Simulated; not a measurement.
# Bi2Cl4Cu2S2, PBE: a self-consistent calculation at fixed positions

Program: an electronic-structure code (development build), plane waves with its own PAW datasets. The cell matches entry 1537244 of the Crystallography Open Database, at 1.011 times its volume per atom.

## Input

Lengths are in Å, energies in eV and positions fractional. Keys for the starting density, mixing and convergence are left out.

```yaml
crystal:
  lattice:
    - [3.983048, 0.0, 0.0]
    - [1.991524, -6.415628, 0.0]
    - [0.0, 0.0, -8.62743]
  atoms:
    - { symbol: Bi, position: [0.2997, 0.4006, 0.75] }
    - { symbol: Bi, position: [0.7003, 0.5994, 0.25] }
    - { symbol: Cl, position: [0.35239, 0.29522, 0.43825] }
    - { symbol: Cl, position: [0.64761, 0.70478, 0.93825] }
    - { symbol: Cl, position: [0.64761, 0.70478, 0.56175] }
    - { symbol: Cl, position: [0.35239, 0.29522, 0.06175] }
    - { symbol: Cu, position: [0.0, 0.0, 0.5] }
    - { symbol: Cu, position: [0.0, 0.0, 0.0] }
    - { symbol: S, position: [0.93727, 0.12546, 0.75] }
    - { symbol: S, position: [0.06273, 0.87454, 0.25] }
kpoints:
  mp_grid: { grid: [5, 3, 2], shift: [0.0, 0.0, 0.0] }
magnetization:
  spin_polarized: false
scf:
  occupations: { method: fermi_dirac }
  lower_state_search: "off"
hamiltonian:
  pseudopotentials: { kind: paw }
  xc: pbe
total_charge: -1
basis:
  ecutwfc: 420
```

## Result

- Free energy: -44162.0155 eV per cell, -4416.2016 eV per atom (its zero depends on the PAW datasets)
- Energy extrapolated to zero smearing: -44161.9512 eV per cell
- Valence electrons: 109
- k-points at the start of the run: 16
- Spin: not polarised

Electrons near each atom are the smooth valence density's integral over a sphere (radii in Å: Bi 1.40, Cl 1.28, Cu 1.40, S 1.32). The spheres may overlap, only waves up to 11 Å⁻¹ are summed, and the values aren't ionic charges.

| Atom | Electrons |
|---|---|
| Bi 1 | 12.71 |
| Bi 2 | 12.71 |
| Cl 3 | 6.22 |
| Cl 4 | 6.22 |
| Cl 5 | 6.22 |
| Cl 6 | 6.22 |
| Cu 7 | 18.42 |
| Cu 8 | 18.42 |
| S 9 | 5.43 |
| S 10 | 5.43 |

Long-wave Fourier components of the smooth valence density, as its integral over the cell times exp(-iG·r), in electrons:

| h k l | d, Å | Re | Im |
|---|---|---|---|
| 0 1 0 | 6.416 | 15.4 | 0.00 |
| 0 1 1 | 5.148 | 11.9 | 0.00 |
| 0 1 -1 | 5.148 | -11.9 | 0.00 |
| 0 0 2 | 4.314 | 18.3 | 0.00 |
| 1 0 0 | 3.804 | 21.6 | 0.00 |
| 1 1 0 | 3.804 | 21.6 | 0.00 |
| 0 1 2 | 3.580 | 38.0 | 0.00 |
| 0 1 -2 | 3.580 | 38.0 | 0.00 |
| 1 0 1 | 3.481 | 9.55 | 0.00 |
| 1 0 -1 | 3.481 | -9.55 | 0.00 |
| 1 1 1 | 3.481 | -9.55 | 0.00 |
| 1 1 -1 | 3.481 | 9.55 | 0.00 |
| 0 2 0 | 3.208 | 22.3 | 0.00 |
| 0 2 1 | 3.007 | -6.67 | 0.00 |

This state isn't known to be the ground state.
